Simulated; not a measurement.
# S8Tl3Au2P2, a composed functional: a self-consistent calculation at fixed positions

Program: an electronic-structure code (development build), plane waves with its own PAW datasets. The cell is a crystal's, with a point defect. It was generated, and needn't be a real material.

## Input

Lengths are in Å, energies in eV and positions fractional. Keys for the starting density, mixing and convergence are left out.

```yaml
crystal:
  lattice:
    - [6.542529, -0.026091, 0.030705]
    - [-0.02694, 6.774169, 0.105711]
    - [-0.580018, 0.147879, 9.119735]
  atoms:
    - { symbol: S, position: [0.885432, 0.488639, 0.22905] }
    - { symbol: S, position: [0.122891, 0.990222, 0.768755] }
    - { symbol: S, position: [0.12058, 0.503978, 0.771581] }
    - { symbol: S, position: [0.881395, 0.010312, 0.23413] }
    - { symbol: Tl, position: [0.578672, 0.747218, 0.842807] }
    - { symbol: S, position: [0.308723, 0.246373, 0.512973] }
    - { symbol: S, position: [0.696601, 0.750609, 0.488266] }
    - { symbol: Au, position: [0.005626, 0.502207, 0.998147] }
    - { symbol: Au, position: [0.00324, 0.00293, 0.001173] }
    - { symbol: P, position: [0.282554, 0.253722, 0.729359] }
    - { symbol: P, position: [0.714861, 0.743402, 0.270467] }
    - { symbol: Tl, position: [0.787954, 0.250731, 0.539408] }
    - { symbol: Tl, position: [0.209088, 0.747571, 0.461673] }
    - { symbol: S, position: [0.565477, 0.25072, 0.851626] }
    - { symbol: S, position: [0.439842, 0.750412, 0.151924] }
kpoints:
  mp_grid: { grid: [3, 3, 2], shift: [0.5, 0.0, 0.5] }
magnetization:
  spin_polarized: false
scf:
  occupations: { method: gaussian, width: 0.0221 }
  lower_state_search: "off"
hamiltonian:
  pseudopotentials: { kind: paw }
  xc: { exchange: { pbe: 0.65, b88: 0.35 }, correlation: pbe }
basis:
  ecutwfc: 420
```

## Result

- Free energy: -69448.2673 eV per cell, -4629.8845 eV per atom (its zero depends on the PAW datasets)
- Energy extrapolated to zero smearing: -69448.2657 eV per cell
- Valence electrons: 135
- k-points at the start of the run: 9
- Spin: not polarised

Electrons near each atom are the smooth valence density's integral over a sphere (radii in Å: S 1.32, Tl 1.40, Au 1.40, P 1.39). The spheres may overlap, only waves up to 11 Å⁻¹ are summed, and the values aren't ionic charges.

| Atom | Electrons |
|---|---|
| S 1 | 5.44 |
| S 2 | 5.48 |
| S 3 | 5.56 |
| S 4 | 5.41 |
| Tl 5 | 11.12 |
| S 6 | 5.43 |
| S 7 | 5.44 |
| Au 8 | 17.94 |
| Au 9 | 17.88 |
| P 10 | 5.51 |
| P 11 | 5.46 |
| Tl 12 | 11.13 |
| Tl 13 | 11.13 |
| S 14 | 5.28 |
| S 15 | 5.34 |

Long-wave Fourier components of the smooth valence density, as its integral over the cell times exp(-iG·r), in electrons:

| h k l | d, Å | Re | Im |
|---|---|---|---|
| 0 0 1 | 9.119 | 16.2 | 10.0 |
| 0 1 0 | 6.771 | -0.54 | 10.8 |
| 1 0 0 | 6.531 | 29.7 | 4.32 |
| 0 1 1 | 5.521 | 10.6 | 5.08 |
| 1 0 -1 | 5.464 | 14.1 | 9.40 |
| 0 1 -1 | 5.356 | -10.8 | 5.83 |
| 1 0 1 | 5.168 | 29.7 | -5.74 |
| 1 -1 0 | 4.715 | -3.99 | 8.64 |
| 1 1 0 | 4.687 | 4.04 | -8.31 |
| 0 0 2 | 4.559 | 27.2 | 8.89 |
| 1 -1 -1 | 4.303 | 9.33 | 1.34 |
| 1 1 -1 | 4.203 | -9.45 | -0.81 |
| 1 1 1 | 4.135 | -9.47 | -8.19 |
| 1 -1 1 | 4.083 | 9.58 | 8.11 |

This state isn't known to be the ground state.
